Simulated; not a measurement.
# Si4, a composed functional: a self-consistent calculation at fixed positions

Program: an electronic-structure code (development build), plane waves with its own PAW datasets. The cell is a known structure type with other elements put in, at an estimated volume. It was generated, and needn't be a real material.

## Input

Lengths are in Å, energies in eV and positions fractional. Keys for the starting density, mixing and convergence are left out.

```yaml
crystal:
  lattice:
    - [2.155624, 3.648529, 0.0]
    - [2.155624, -3.648529, 0.0]
    - [0.0, 0.0, -4.30552]
  atoms:
    - { symbol: Si, position: [0.1525, 0.8475, 0.9215] }
    - { symbol: Si, position: [0.3475, 0.6525, 0.4215] }
    - { symbol: Si, position: [0.8475, 0.1525, 0.0785] }
    - { symbol: Si, position: [0.6525, 0.3475, 0.5785] }
kpoints:
  mp_grid: { grid: [3, 3, 3], shift: [0, 0, 0] }
magnetization:
  spin_polarized: false
scf:
  occupations: { method: cold, width: 0.0229 }
hamiltonian:
  pseudopotentials: { kind: paw }
  xc:
    exchange: pbe
    correlation: pbe
    exx: [{ coeff: 0.276, omega: 1.054 }, { coeff: 0.08 }]
basis:
  ecutwfc: 420
```

## Result

The hybrid ran on the mesh above. Its free energy and density were then corrected to a 5×5×4 mesh, by adding the change that a PBE run showed between the two meshes.

- Free energy: -2542.4611 eV per cell, -635.6153 eV per atom (its zero depends on the PAW datasets)
- Valence electrons: 16
- k-points at the start of the run: 8
- Spin: not polarised

Electrons near each atom are the smooth valence density's integral over a sphere (radii in Å: Si 1.40). The spheres may overlap, only waves up to 11 Å⁻¹ are summed, and the values aren't ionic charges.

| Atom | Electrons |
|---|---|
| Si 1 | 3.42 |
| Si 2 | 3.42 |
| Si 3 | 3.42 |
| Si 4 | 3.42 |

Long-wave Fourier components of the smooth valence density, as its integral over the cell times exp(-iG·r), in electrons:

| h k l | d, Å | Re | Im |
|---|---|---|---|
| 1 -1 0 | 3.648 | -2.21 | 0.00 |
| 0 1 1 | 2.811 | 1.69 | 0.00 |
| 0 1 -1 | 2.811 | 1.69 | 0.00 |
| 1 0 1 | 2.811 | 1.69 | 0.00 |
| 1 0 -1 | 2.811 | 1.69 | 0.00 |
| 1 -1 1 | 2.784 | 1.48 | 0.00 |
| 1 -1 -1 | 2.784 | -1.48 | 0.00 |
| 1 1 0 | 2.156 | 0.64 | 0.00 |
| 0 0 2 | 2.153 | 0.37 | 0.00 |
| 1 -2 1 | 1.901 | 0.28 | 0.00 |
| 1 -2 -1 | 1.901 | 0.28 | 0.00 |
| 2 -1 1 | 1.901 | 0.28 | 0.00 |
| 2 -1 -1 | 1.901 | 0.28 | 0.00 |
| 0 1 2 | 1.862 | 0.29 | 0.00 |

This state isn't known to be the ground state.
